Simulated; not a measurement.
# YGe2Al2, a composed functional: a self-consistent calculation at fixed positions

Program: an electronic-structure code (development build), plane waves with its own PAW datasets. The cell is strained, with displaced atoms. It was generated, and needn't be a real material.

## Input

Lengths are in Å, energies in eV and positions fractional. Keys for the starting density, mixing and convergence are left out.

```yaml
crystal:
  lattice:
    - [4.22734, 0.009753, 0.092743]
    - [-2.105223, 3.613029, -0.104061]
    - [0.14775, -0.106122, 7.085682]
  atoms:
    - { symbol: "Y", position: [0.985847, 0.010568, 0.015173] }
    - { symbol: Ge, position: [0.367178, 0.700838, 0.251647] }
    - { symbol: Ge, position: [0.661379, 0.315172, 0.759182] }
    - { symbol: Al, position: [0.348094, 0.662361, 0.655144] }
    - { symbol: Al, position: [0.708278, 0.365993, 0.32794] }
kpoints:
  mp_grid: { grid: [5, 5, 3], shift: [0.5, 0.0, 0.5] }
magnetization:
  spin_polarized: false
scf:
  occupations: { method: cold, width: 0.2338 }
  lower_state_search: "off"
hamiltonian:
  pseudopotentials: { kind: paw }
  xc:
    exchange: { pbe: { weight: 1.0, kappa: 0.863, mu: 0.1019 } }
    correlation: { pbe: { weight: 1.0, beta: 0.0493 } }
basis:
  ecutwfc: 420
```

## Result

- Free energy: -13305.3158 eV per cell, -2661.0632 eV per atom (its zero depends on the PAW datasets)
- Energy extrapolated to zero smearing: -13305.3138 eV per cell
- Valence electrons: 45
- k-points at the start of the run: 38
- Spin: not polarised

Electrons near each atom are the smooth valence density's integral over a sphere (radii in Å: Y 1.40, Ge 1.40, Al 1.40). The spheres may overlap, only waves up to 11 Å⁻¹ are summed, and the values aren't ionic charges.

| Atom | Electrons |
|---|---|
| Y 1 | 8.91 |
| Ge 2 | 13.25 |
| Ge 3 | 13.14 |
| Al 4 | 2.03 |
| Al 5 | 2.10 |

Long-wave Fourier components of the smooth valence density, as its integral over the cell times exp(-iG·r), in electrons:

| h k l | d, Å | Re | Im |
|---|---|---|---|
| 0 0 1 | 7.078 | 7.61 | -1.03 |
| 1 0 0 | 3.657 | -7.32 | 1.89 |
| 1 -1 0 | 3.639 | -6.06 | 1.52 |
| 0 1 0 | 3.617 | -2.24 | 0.04 |
| 0 0 2 | 3.539 | -15.8 | 0.14 |
| 1 -1 1 | 3.308 | 22.1 | -0.87 |
| 1 0 1 | 3.278 | -9.42 | 1.87 |
| 0 1 -1 | 3.262 | -12.3 | 0.29 |
| 1 0 -1 | 3.221 | 20.6 | 0.36 |
| 0 1 1 | 3.181 | 23.5 | -2.45 |
| 1 -1 -1 | 3.169 | -10.7 | 1.32 |
| 1 -1 2 | 2.607 | 14.9 | -1.27 |
| 1 0 2 | 2.571 | 14.0 | -1.99 |
| 0 1 -2 | 2.570 | 9.55 | 0.65 |

This state isn't known to be the ground state.
